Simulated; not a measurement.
# Sm8Au24, a composed functional: a self-consistent calculation at fixed positions

Program: an electronic-structure code (development build), plane waves with its own PAW datasets. The cell is a slab in vacuum. It was generated, and needn't be a real material.

## Input

Lengths are in Å, energies in eV and positions fractional. Keys for the starting density, mixing and convergence are left out.

```yaml
crystal:
  lattice:
    - [5.030162, 0.0, 0.0]
    - [-0.062938, -4.955572, 0.0]
    - [0.0, 0.0, 40.77187257]
  atoms:
    - { symbol: Sm, position: [0.636579, 0.047925, 0.20847706] }
    - { symbol: Sm, position: [0.614078, 0.995093, 0.35958915] }
    - { symbol: Sm, position: [0.644221, 0.021125, 0.52062708] }
    - { symbol: Sm, position: [0.624088, 0.034207, 0.67775181] }
    - { symbol: Sm, position: [0.340902, 0.506326, 0.28717216] }
    - { symbol: Sm, position: [0.331997, 0.521285, 0.43924701] }
    - { symbol: Sm, position: [0.383818, 0.496873, 0.59657588] }
    - { symbol: Sm, position: [0.381318, 0.547041, 0.75502713] }
    - { symbol: Au, position: [0.349386, 0.565617, 0.21280864] }
    - { symbol: Au, position: [0.328192, 0.49549, 0.3619196] }
    - { symbol: Au, position: [0.315951, 0.573399, 0.51916614] }
    - { symbol: Au, position: [0.359161, 0.490544, 0.68057204] }
    - { symbol: Au, position: [0.632833, 0.970003, 0.2836244] }
    - { symbol: Au, position: [0.670967, 0.974073, 0.43639486] }
    - { symbol: Au, position: [0.679632, 0.058281, 0.59677499] }
    - { symbol: Au, position: [0.678185, 0.06242, 0.7552674] }
    - { symbol: Au, position: [0.138275, 0.019991, 0.24393534] }
    - { symbol: Au, position: [0.151485, 0.026377, 0.40042831] }
    - { symbol: Au, position: [0.150022, 0.054635, 0.55520074] }
    - { symbol: Au, position: [0.171914, 0.068391, 0.71460215] }
    - { symbol: Au, position: [0.119682, 0.045066, 0.32572539] }
    - { symbol: Au, position: [0.182803, 0.057943, 0.47370641] }
    - { symbol: Au, position: [0.187963, 0.024397, 0.63287679] }
    - { symbol: Au, position: [0.164771, 0.07887, 0.78406702] }
    - { symbol: Au, position: [0.815769, 0.490913, 0.32257247] }
    - { symbol: Au, position: [0.825672, 0.545193, 0.47823962] }
    - { symbol: Au, position: [0.879231, 0.511447, 0.63074713] }
    - { symbol: Au, position: [0.842765, 0.526972, 0.79152294] }
    - { symbol: Au, position: [0.813951, 0.53643, 0.24449905] }
    - { symbol: Au, position: [0.892425, 0.533953, 0.39997801] }
    - { symbol: Au, position: [0.804341, 0.51531, 0.55819991] }
    - { symbol: Au, position: [0.813537, 0.5345, 0.71601436] }
kpoints:
  mp_grid: { grid: [4, 4, 1], shift: [0.0, 0.5, 0.0] }
magnetization:
  spin_polarized: false
scf:
  occupations: { method: fermi_dirac }
  lower_state_search: "off"
hamiltonian:
  pseudopotentials: { kind: paw }
  xc: { exchange: { slater: 0.7, pbe: 0.3 }, correlation: pbe }
efield:
  axis: 3
  dipole_correction: true
basis:
  ecutwfc: 420
```

## Result

- Free energy: -373684.9461 eV per cell, -11677.6546 eV per atom (its zero depends on the PAW datasets)
- Energy extrapolated to zero smearing: -373681.6445 eV per cell
- Valence electrons: 584
- k-points at the start of the run: 8
- Spin: not polarised

Electrons near each atom are the smooth valence density's integral over a sphere (radii in Å: Sm 1.40, Au 1.40). The spheres may overlap, only waves up to 11 Å⁻¹ are summed, and the values aren't ionic charges.

| Atom | Electrons |
|---|---|
| Sm 1 | 13.78 |
| Sm 2 | 13.82 |
| Sm 3 | 13.77 |
| Sm 4 | 13.82 |
| Sm 5 | 13.83 |
| Sm 6 | 13.83 |
| Sm 7 | 13.90 |
| Sm 8 | 13.87 |
| Au 9 | 17.90 |
| Au 10 | 17.92 |
| Au 11 | 17.82 |
| Au 12 | 17.93 |
| Au 13 | 17.88 |
| Au 14 | 17.84 |
| Au 15 | 17.91 |
| Au 16 | 17.88 |
| Au 17 | 17.86 |
| Au 18 | 17.91 |
| Au 19 | 17.85 |
| Au 20 | 17.91 |
| Au 21 | 17.90 |
| Au 22 | 17.83 |
| Au 23 | 17.83 |
| Au 24 | 17.84 |
| Au 25 | 17.90 |
| Au 26 | 17.81 |
| Au 27 | 17.83 |
| Au 28 | 17.78 |
| Au 29 | 17.90 |
| Au 30 | 17.90 |
| Au 31 | 17.92 |
| Au 32 | 17.90 |

Long-wave Fourier components of the smooth valence density, as its integral over the cell times exp(-iG·r), in electrons:

| h k l | d, Å | Re | Im |
|---|---|---|---|
| 0 0 1 | 40.772 | -275 | -2.04 |
| 0 0 2 | 20.386 | -108 | 5.05 |
| 0 0 3 | 13.591 | 41.4 | -3.27 |
| 0 0 4 | 10.193 | 78.4 | -4.55 |
| 0 0 5 | 8.154 | 28.0 | 9.02 |
| 0 0 6 | 6.795 | -55.5 | -3.97 |
| 0 0 7 | 5.825 | -33.7 | -5.60 |
| 0 0 8 | 5.096 | 6.71 | 10.8 |
| 1 0 0 | 5.030 | 1.76 | -0.01 |
| 1 0 1 | 4.992 | -10.6 | 12.4 |
| 1 0 -1 | 4.992 | 0.00 | -4.26 |
| 0 1 0 | 4.956 | -4.48 | -13.5 |
| 0 1 1 | 4.919 | 23.3 | 2.50 |
| 0 1 -1 | 4.919 | -22.6 | 5.87 |

This state isn't known to be the ground state.
